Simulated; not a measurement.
# Sc4Fe4O12, PBE +U: a self-consistent calculation at fixed positions

Program: an electronic-structure code (development build), plane waves with its own PAW datasets. The cell matches entry 4122825 of the Crystallography Open Database, at 0.976 times its volume per atom.

## Input

Lengths are in Å, energies in eV and positions fractional. Keys for the starting density, mixing and convergence are left out.

```yaml
crystal:
  lattice:
    - [0.0, 2.97655832, 9.21709471]
    - [-2.57776986, -1.48826924, 9.21709471]
    - [2.57776986, -1.48826924, 9.21709471]
  atoms:
    - { symbol: Sc, position: [0.10525, 0.10525, 0.10525] }
    - { symbol: Sc, position: [0.60525, 0.60525, 0.60525] }
    - { symbol: Sc, position: [0.35525, 0.35525, 0.35525] }
    - { symbol: Sc, position: [0.85525, 0.85525, 0.85525] }
    - { symbol: Fe, position: [0.0, 0.0, 0.0] }
    - { symbol: Fe, position: [0.5, 0.5, 0.5] }
    - { symbol: Fe, position: [0.25, 0.25, 0.25] }
    - { symbol: Fe, position: [0.75, 0.75, 0.75] }
    - { symbol: O, position: [0.36345, 0.03625, 0.75705] }
    - { symbol: O, position: [0.86345, 0.53625, 0.25705] }
    - { symbol: O, position: [0.25705, 0.86345, 0.53625] }
    - { symbol: O, position: [0.75705, 0.36345, 0.03625] }
    - { symbol: O, position: [0.03625, 0.75705, 0.36345] }
    - { symbol: O, position: [0.53625, 0.25705, 0.86345] }
    - { symbol: O, position: [0.28625, 0.61345, 0.00705] }
    - { symbol: O, position: [0.78625, 0.11345, 0.50705] }
    - { symbol: O, position: [0.11345, 0.50705, 0.78625] }
    - { symbol: O, position: [0.61345, 0.00705, 0.28625] }
    - { symbol: O, position: [0.00705, 0.28625, 0.61345] }
    - { symbol: O, position: [0.50705, 0.78625, 0.11345] }
kpoints:
  mp_grid: { grid: [4, 4, 4], shift: [0.0, 0.0, 0.0] }
magnetization:
  spin_polarized: true
scf:
  occupations: { method: fermi_dirac }
hamiltonian:
  pseudopotentials: { kind: paw }
  xc: pbe
  hubbard:
    projectors: all-electron-ortho-atomic
    sites: [{ species: Fe, l: d, u_eff: 2.46 }]
basis:
  ecutwfc: 420
```

## Result

- Free energy: -33287.4670 eV per cell, -1664.3733 eV per atom (its zero depends on the PAW datasets)
- Energy extrapolated to zero smearing: -33287.4669 eV per cell
- Valence electrons: 180
- k-points at the start of the run: 36 (the crystal's symmetry wasn't imposed)
- Spin: collinear
- Total spin moment of the cell: about 0.0 μB

Electrons near each atom are the smooth valence density's integral over a sphere (radii in Å: Sc 1.40, Fe 1.40, O 0.95). The spheres may overlap, only waves up to 11 Å⁻¹ are summed, and the values aren't ionic charges. The spin moments are the program's own, from other spheres that don't overlap.

| Atom | Electrons | Spin moment, μB |
|---|---|---|
| Sc 1 | 10.19 | -0.02 |
| Sc 2 | 10.19 | -0.02 |
| Sc 3 | 10.19 | 0.02 |
| Sc 4 | 10.19 | 0.02 |
| Fe 5 | 15.88 | -3.70 |
| Fe 6 | 15.88 | -3.70 |
| Fe 7 | 15.88 | 3.70 |
| Fe 8 | 15.88 | 3.70 |
| O 9 | 5.76 | 0.05 |
| O 10 | 5.76 | 0.05 |
| O 11 | 5.76 | 0.05 |
| O 12 | 5.76 | 0.05 |
| O 13 | 5.76 | 0.05 |
| O 14 | 5.76 | 0.05 |
| O 15 | 5.76 | -0.05 |
| O 16 | 5.76 | -0.05 |
| O 17 | 5.76 | -0.05 |
| O 18 | 5.76 | -0.05 |
| O 19 | 5.76 | -0.05 |
| O 20 | 5.76 | -0.05 |

Long-wave Fourier components of the smooth valence density, as its integral over the cell times exp(-iG·r), in electrons:

| h k l | d, Å | Re | Im |
|---|---|---|---|
| 2 1 1 | 3.751 | 28.0 | -20.1 |
| 1 1 2 | 3.751 | 28.0 | -20.1 |
| 1 2 1 | 3.751 | 28.0 | -20.1 |
| 3 2 3 | 2.733 | 48.9 | 18.7 |
| 3 3 2 | 2.733 | 48.9 | 18.7 |
| 2 3 3 | 2.733 | 48.9 | 18.7 |
| 0 1 -1 | 2.578 | 39.6 | 0.00 |
| 1 0 -1 | 2.578 | 39.6 | 0.00 |
| 1 -1 0 | 2.578 | 39.6 | 0.00 |
| 4 4 4 | 2.304 | 5.83 | 11.6 |
| 3 1 2 | 2.250 | -32.5 | 13.7 |
| 3 2 1 | 2.250 | 32.5 | -13.7 |
| 2 1 3 | 2.250 | 32.5 | -13.7 |
| 2 3 1 | 2.250 | -32.5 | 13.7 |

This state isn't known to be the ground state.
